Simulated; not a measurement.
# Ti9Ag3, PBE: a self-consistent calculation at fixed positions

Program: an electronic-structure code (development build), plane waves with its own PAW datasets. The cell is a slab in vacuum. It was generated, and needn't be a real material.

## Input

Lengths are in Å, energies in eV and positions fractional. Keys for the starting density, mixing and convergence are left out.

```yaml
crystal:
  lattice:
    - [5.971347, 0.0, 0.0]
    - [0.090209, 3.993889, 0.0]
    - [0.0, 0.0, 16.399405]
  atoms:
    - { symbol: Ti, position: [0.622327, 0.50105, 0.045447] }
    - { symbol: Ti, position: [0.111245, 0.475815, 0.224788] }
    - { symbol: Ti, position: [0.604917, 0.459048, 0.413111] }
    - { symbol: Ti, position: [0.119467, 0.477995, 0.047044] }
    - { symbol: Ti, position: [0.615603, 0.495817, 0.227815] }
    - { symbol: Ti, position: [0.096819, 0.476895, 0.411242] }
    - { symbol: Ag, position: [0.373716, 0.004365, 0.140717] }
    - { symbol: Ag, position: [0.847067, 0.971281, 0.317876] }
    - { symbol: Ag, position: [0.346732, 0.946183, 0.498257] }
    - { symbol: Ti, position: [0.871611, 0.98297, 0.139069] }
    - { symbol: Ti, position: [0.355851, 0.968362, 0.318441] }
    - { symbol: Ti, position: [0.859221, 0.953746, 0.497382] }
kpoints:
  mp_grid: { grid: [3, 5, 1], shift: [0.5, 0.5, 0.0] }
magnetization:
  spin_polarized: false
scf:
  occupations: { method: fermi_dirac }
  lower_state_search: "off"
hamiltonian:
  pseudopotentials: { kind: paw }
  xc: pbe
basis:
  ecutwfc: 420
```

## Result

- Free energy: -45262.2109 eV per cell, -3771.8509 eV per atom (its zero depends on the PAW datasets)
- Energy extrapolated to zero smearing: -45261.8289 eV per cell
- Valence electrons: 165
- k-points at the start of the run: 8
- Spin: not polarised

Electrons near each atom are the smooth valence density's integral over a sphere (radii in Å: Ti 1.40, Ag 1.40). The spheres may overlap, only waves up to 11 Å⁻¹ are summed, and the values aren't ionic charges.

| Atom | Electrons |
|---|---|
| Ti 1 | 10.60 |
| Ti 2 | 10.84 |
| Ti 3 | 10.79 |
| Ti 4 | 10.62 |
| Ti 5 | 10.83 |
| Ti 6 | 10.80 |
| Ag 7 | 18.25 |
| Ag 8 | 18.27 |
| Ag 9 | 18.08 |
| Ti 10 | 10.84 |
| Ti 11 | 10.82 |
| Ti 12 | 10.67 |

Long-wave Fourier components of the smooth valence density, as its integral over the cell times exp(-iG·r), in electrons:

| h k l | d, Å | Re | Im |
|---|---|---|---|
| 0 0 1 | 16.399 | -17.7 | -94.0 |
| 0 0 2 | 8.200 | 11.7 | -4.75 |
| 1 0 0 | 5.970 | -3.91 | -4.03 |
| 1 0 1 | 5.610 | 1.06 | 0.53 |
| 1 0 -1 | 5.610 | -3.04 | 0.38 |
| 0 0 3 | 5.466 | -18.7 | -24.0 |
| 1 0 2 | 4.826 | -13.3 | -1.32 |
| 1 0 -2 | 4.826 | 4.89 | -14.9 |
| 0 0 4 | 4.100 | 9.33 | -5.71 |
| 1 0 3 | 4.032 | 6.35 | 16.8 |
| 1 0 -3 | 4.032 | 12.8 | 12.4 |
| 0 1 0 | 3.994 | 17.2 | 6.16 |
| 0 1 1 | 3.881 | -20.1 | -15.4 |
| 0 1 -1 | 3.881 | -21.8 | 1.10 |

This state isn't known to be the ground state.
